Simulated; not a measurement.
# Cs2Pr2Cd2Se6, PBE: a self-consistent calculation at fixed positions

Program: an electronic-structure code (development build), plane waves with its own PAW datasets. The cell is a known structure type with other elements put in, then strained and with its atoms displaced. It was generated, and needn't be a real material.

## Input

Lengths are in Å, energies in eV and positions fractional. Keys for the starting density, mixing and convergence are left out.

```yaml
crystal:
  lattice:
    - [4.370002, 0.128125, -0.089635]
    - [1.951146, -7.756266, -0.152528]
    - [0.234585, -0.154442, -11.414361]
  atoms:
    - { symbol: Cs, position: [0.23037, 0.486181, 0.745766] }
    - { symbol: Cs, position: [0.714222, 0.493958, 0.255811] }
    - { symbol: Pr, position: [0.982791, 0.986013, 0.50916] }
    - { symbol: Pr, position: [0.995734, 0.000636, 0.011358] }
    - { symbol: Cd, position: [0.456111, 0.066332, 0.260467] }
    - { symbol: Cd, position: [0.528493, 0.923979, 0.749717] }
    - { symbol: Se, position: [0.067663, 0.873344, 0.246715] }
    - { symbol: Se, position: [0.921934, 0.13362, 0.750024] }
    - { symbol: Se, position: [0.358895, 0.2673, 0.431576] }
    - { symbol: Se, position: [0.631907, 0.754798, 0.952416] }
    - { symbol: Se, position: [0.616969, 0.756586, 0.547844] }
    - { symbol: Se, position: [0.394176, 0.256837, 0.064041] }
kpoints:
  mp_grid: { grid: [4, 3, 2], shift: [0.5, 0.5, 0.5] }
magnetization:
  spin_polarized: false
scf:
  occupations: { method: fermi_dirac }
  lower_state_search: "off"
hamiltonian:
  pseudopotentials: { kind: paw }
  xc: pbe
basis:
  ecutwfc: 420
```

## Result

- Free energy: -74548.3778 eV per cell, -6212.3648 eV per atom (its zero depends on the PAW datasets)
- Energy extrapolated to zero smearing: -74547.8414 eV per cell
- Valence electrons: 180
- k-points at the start of the run: 12
- Spin: not polarised

Electrons near each atom are the smooth valence density's integral over a sphere (radii in Å: Cs 1.40, Pr 1.40, Cd 1.40, Se 1.40). The spheres may overlap, only waves up to 11 Å⁻¹ are summed, and the values aren't ionic charges.

| Atom | Electrons |
|---|---|
| Cs 1 | 6.69 |
| Cs 2 | 6.71 |
| Pr 3 | 10.41 |
| Pr 4 | 10.37 |
| Cd 5 | 18.86 |
| Cd 6 | 18.77 |
| Se 7 | 15.12 |
| Se 8 | 15.06 |
| Se 9 | 15.03 |
| Se 10 | 15.02 |
| Se 11 | 15.10 |
| Se 12 | 15.03 |

Long-wave Fourier components of the smooth valence density, as its integral over the cell times exp(-iG·r), in electrons:

| h k l | d, Å | Re | Im |
|---|---|---|---|
| 0 0 1 | 11.403 | -1.30 | -3.56 |
| 0 1 0 | 7.808 | 60.3 | 0.58 |
| 0 1 1 | 6.532 | -14.3 | -0.19 |
| 0 1 -1 | 6.357 | 14.7 | -0.65 |
| 0 0 2 | 5.702 | -13.7 | -0.26 |
| 0 1 2 | 4.670 | -18.8 | 3.39 |
| 0 1 -2 | 4.542 | -22.6 | 6.50 |
| 1 0 0 | 4.267 | -29.3 | 0.49 |
| 1 1 0 | 4.137 | -26.3 | 1.70 |
| 1 0 1 | 4.041 | -21.5 | 4.82 |
| 1 0 -1 | 3.954 | 21.9 | -0.64 |
| 1 1 1 | 3.950 | 21.7 | 0.17 |
| 0 2 0 | 3.904 | -8.36 | 9.27 |
| 1 1 -1 | 3.830 | -17.6 | 1.19 |

This state isn't known to be the ground state.
